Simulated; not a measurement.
# Cd2Se2, PBE: a self-consistent calculation at fixed positions

Program: an electronic-structure code (development build), plane waves with its own PAW datasets. The cell is strained, with displaced atoms. It was generated, and needn't be a real material.

## Input

Lengths are in Å, energies in eV and positions fractional. Keys for the starting density, mixing and convergence are left out.

```yaml
crystal:
  lattice:
    - [4.365069, 0.10846, -0.025359]
    - [-2.088606, 3.613368, 0.032026]
    - [-0.041401, 0.036471, 7.042446]
  atoms:
    - { symbol: Cd, position: [0.326255, 0.643747, 0.005838] }
    - { symbol: Cd, position: [0.664422, 0.32725, 0.503884] }
    - { symbol: Se, position: [0.342205, 0.669262, 0.376703] }
    - { symbol: Se, position: [0.667684, 0.332998, 0.88584] }
kpoints:
  mp_grid: { grid: [5, 5, 3], shift: [0.0, 0.0, 0.0] }
magnetization:
  spin_polarized: false
scf:
  occupations: { method: fermi_dirac }
  lower_state_search: "off"
hamiltonian:
  pseudopotentials: { kind: paw }
  xc: pbe
basis:
  ecutwfc: 420
```

## Result

- Free energy: -27449.4427 eV per cell, -6862.3607 eV per atom (its zero depends on the PAW datasets)
- Energy extrapolated to zero smearing: -27449.4416 eV per cell
- Valence electrons: 72
- k-points at the start of the run: 38
- Spin: not polarised

Electrons near each atom are the smooth valence density's integral over a sphere (radii in Å: Cd 1.40, Se 1.40). The spheres may overlap, only waves up to 11 Å⁻¹ are summed, and the values aren't ionic charges.

| Atom | Electrons |
|---|---|
| Cd 1 | 18.79 |
| Cd 2 | 18.74 |
| Se 3 | 15.12 |
| Se 4 | 15.11 |

Long-wave Fourier components of the smooth valence density, as its integral over the cell times exp(-iG·r), in electrons:

| h k l | d, Å | Re | Im |
|---|---|---|---|
| 0 0 1 | 7.042 | 0.57 | -0.85 |
| 1 0 0 | 3.833 | -28.0 | -0.03 |
| 1 -1 0 | 3.667 | -25.9 | 1.15 |
| 0 1 0 | 3.664 | -28.4 | -1.40 |
| 0 0 2 | 3.521 | 31.4 | 22.1 |
| 1 0 -1 | 3.374 | 15.3 | -11.2 |
| 1 0 1 | 3.360 | -13.3 | -9.74 |
| 1 -1 -1 | 3.273 | -13.4 | 10.3 |
| 0 1 1 | 3.265 | 11.8 | 9.26 |
| 0 1 -1 | 3.236 | -16.7 | 8.62 |
| 1 -1 1 | 3.232 | 15.3 | 10.1 |
| 1 0 -2 | 2.599 | -12.0 | 10.1 |
| 1 0 2 | 2.587 | -13.0 | -8.79 |
| 1 -1 -2 | 2.560 | -11.9 | 8.44 |

This state isn't known to be the ground state.
